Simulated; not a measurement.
# SPb, a composed functional: a self-consistent calculation at fixed positions

Program: an electronic-structure code (development build), plane waves with its own PAW datasets. The cell is a known structure type with other elements put in, then strained and with its atoms displaced. It was generated, and needn't be a real material.

## Input

Lengths are in Å, energies in eV and positions fractional. Keys for the starting density, mixing and convergence are left out.

```yaml
crystal:
  lattice:
    - [0.053659, 3.041291, 3.16399]
    - [3.068406, 0.16934, 3.048309]
    - [3.196778, 3.053982, 0.040968]
  atoms:
    - { symbol: S, position: [0.223863, 0.26347, 0.259085] }
    - { symbol: Pb, position: [0.017022, 0.003113, 0.00569] }
kpoints:
  mp_grid: { grid: [5, 5, 5], shift: [0.5, 0.0, 0.5] }
magnetization:
  spin_polarized: false
scf:
  occupations: { method: fermi_dirac }
  lower_state_search: "off"
hamiltonian:
  pseudopotentials: { kind: paw }
  xc: { exchange: r2scan, correlation: pbe }
basis:
  ecutwfc: 500
```

## Result

- Free energy: -12825.1311 eV per cell, -6412.5655 eV per atom (its zero depends on the PAW datasets)
- Energy extrapolated to zero smearing: -12825.1289 eV per cell
- Valence electrons: 20
- k-points at the start of the run: 63
- Spin: not polarised

Electrons near each atom are the smooth valence density's integral over a sphere (radii in Å: S 1.32, Pb 1.40). The spheres may overlap, only waves up to 11 Å⁻¹ are summed, and the values aren't ionic charges.

| Atom | Electrons |
|---|---|
| S 1 | 5.49 |
| Pb 2 | 12.04 |

Long-wave Fourier components of the smooth valence density, as its integral over the cell times exp(-iG·r), in electrons:

| h k l | d, Å | Re | Im |
|---|---|---|---|
| 1 1 1 | 3.625 | 8.63 | 2.12 |
| 0 0 1 | 3.555 | 8.49 | -3.78 |
| 1 0 0 | 3.536 | 9.19 | -4.31 |
| 0 1 0 | 3.361 | 8.00 | -3.46 |
| 0 1 1 | 3.101 | 4.96 | -0.06 |
| 1 1 0 | 3.082 | 4.87 | -1.21 |
| 1 0 1 | 2.956 | 4.77 | -1.30 |
| 1 0 -1 | 2.215 | 6.33 | -0.09 |
| 1 1 2 | 2.208 | 6.21 | -1.05 |
| 2 1 1 | 2.192 | 6.03 | -1.13 |
| 1 2 1 | 2.157 | 5.91 | -0.99 |
| 0 1 -1 | 2.079 | 5.54 | 0.02 |
| 1 -1 0 | 2.077 | 5.50 | -0.15 |
| 0 1 2 | 1.897 | 4.04 | 0.18 |

This state isn't known to be the ground state.
